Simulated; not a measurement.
# Se8Al4Cu2K2, r2SCAN: a self-consistent calculation at fixed positions

Program: an electronic-structure code (development build), plane waves with its own PAW datasets. The cell is a known structure type with other elements put in, then strained and with its atoms displaced. It was generated, and needn't be a real material.

## Input

Lengths are in Å, energies in eV and positions fractional. Keys for the starting density, mixing and convergence are left out.

```yaml
crystal:
  lattice:
    - [3.979022, 0.104405, 0.036301]
    - [1.813005, -6.501181, 0.186108]
    - [-0.126335, 0.345753, -13.604024]
  atoms:
    - { symbol: Se, position: [0.408205, 0.151147, 0.745555] }
    - { symbol: Se, position: [0.608965, 0.839755, 0.251762] }
    - { symbol: Se, position: [0.999237, 0.004088, 0.010799] }
    - { symbol: Se, position: [0.963714, 0.999024, 0.49111] }
    - { symbol: Se, position: [0.711161, 0.547763, 0.887797] }
    - { symbol: Se, position: [0.237936, 0.463342, 0.397012] }
    - { symbol: Se, position: [0.260374, 0.458872, 0.106801] }
    - { symbol: Se, position: [0.738891, 0.539087, 0.60812] }
    - { symbol: Al, position: [0.646345, 0.73113, 0.082472] }
    - { symbol: Al, position: [0.345781, 0.28239, 0.570801] }
    - { symbol: Al, position: [0.351735, 0.268417, 0.941702] }
    - { symbol: Al, position: [0.590635, 0.720707, 0.428934] }
    - { symbol: Cu, position: [0.81423, 0.307686, 0.75008] }
    - { symbol: Cu, position: [0.145676, 0.689794, 0.245141] }
    - { symbol: K, position: [0.155661, 0.714617, 0.739355] }
    - { symbol: K, position: [0.868765, 0.237665, 0.246818] }
kpoints:
  mp_grid: { grid: [5, 3, 2], shift: [0.0, 0.0, 0.5] }
magnetization:
  spin_polarized: false
scf:
  occupations: { method: fermi_dirac }
  lower_state_search: "off"
hamiltonian:
  pseudopotentials: { kind: paw }
  xc: r2scan
total_charge: 1
basis:
  ecutwfc: 500
```

## Result

- Free energy: -62351.7732 eV per cell, -3896.9858 eV per atom (its zero depends on the PAW datasets)
- Energy extrapolated to zero smearing: -62351.6908 eV per cell
- Valence electrons: 195
- k-points at the start of the run: 15
- Spin: not polarised

Electrons near each atom are the smooth valence density's integral over a sphere (radii in Å: Se 1.40, Al 1.40, Cu 1.40, K 1.40). The spheres may overlap, only waves up to 11 Å⁻¹ are summed, and the values aren't ionic charges.

| Atom | Electrons |
|---|---|
| Se 1 | 15.31 |
| Se 2 | 15.45 |
| Se 3 | 14.92 |
| Se 4 | 14.93 |
| Se 5 | 15.02 |
| Se 6 | 15.11 |
| Se 7 | 15.16 |
| Se 8 | 15.16 |
| Al 9 | 1.77 |
| Al 10 | 1.75 |
| Al 11 | 1.65 |
| Al 12 | 1.76 |
| Cu 13 | 18.91 |
| Cu 14 | 18.97 |
| K 15 | 7.92 |
| K 16 | 7.88 |

Long-wave Fourier components of the smooth valence density, as its integral over the cell times exp(-iG·r), in electrons:

| h k l | d, Å | Re | Im |
|---|---|---|---|
| 0 0 1 | 13.589 | -0.95 | -1.51 |
| 0 0 2 | 6.794 | -33.3 | -3.68 |
| 0 1 0 | 6.540 | -26.2 | 0.75 |
| 0 1 -1 | 6.016 | -35.1 | 3.39 |
| 0 1 1 | 5.777 | 35.8 | -3.87 |
| 0 1 -2 | 4.839 | 13.5 | -1.14 |
| 0 1 2 | 4.595 | 12.4 | -0.85 |
| 0 0 3 | 4.529 | -0.91 | -6.13 |
| 1 0 0 | 3.861 | 22.1 | 4.86 |
| 0 1 -3 | 3.817 | 49.1 | 1.03 |
| 1 1 0 | 3.747 | 18.6 | 5.75 |
| 1 0 -1 | 3.718 | 30.6 | 6.08 |
| 1 0 1 | 3.709 | -34.5 | -11.5 |
| 1 1 -1 | 3.644 | -34.4 | -6.11 |

This state isn't known to be the ground state.
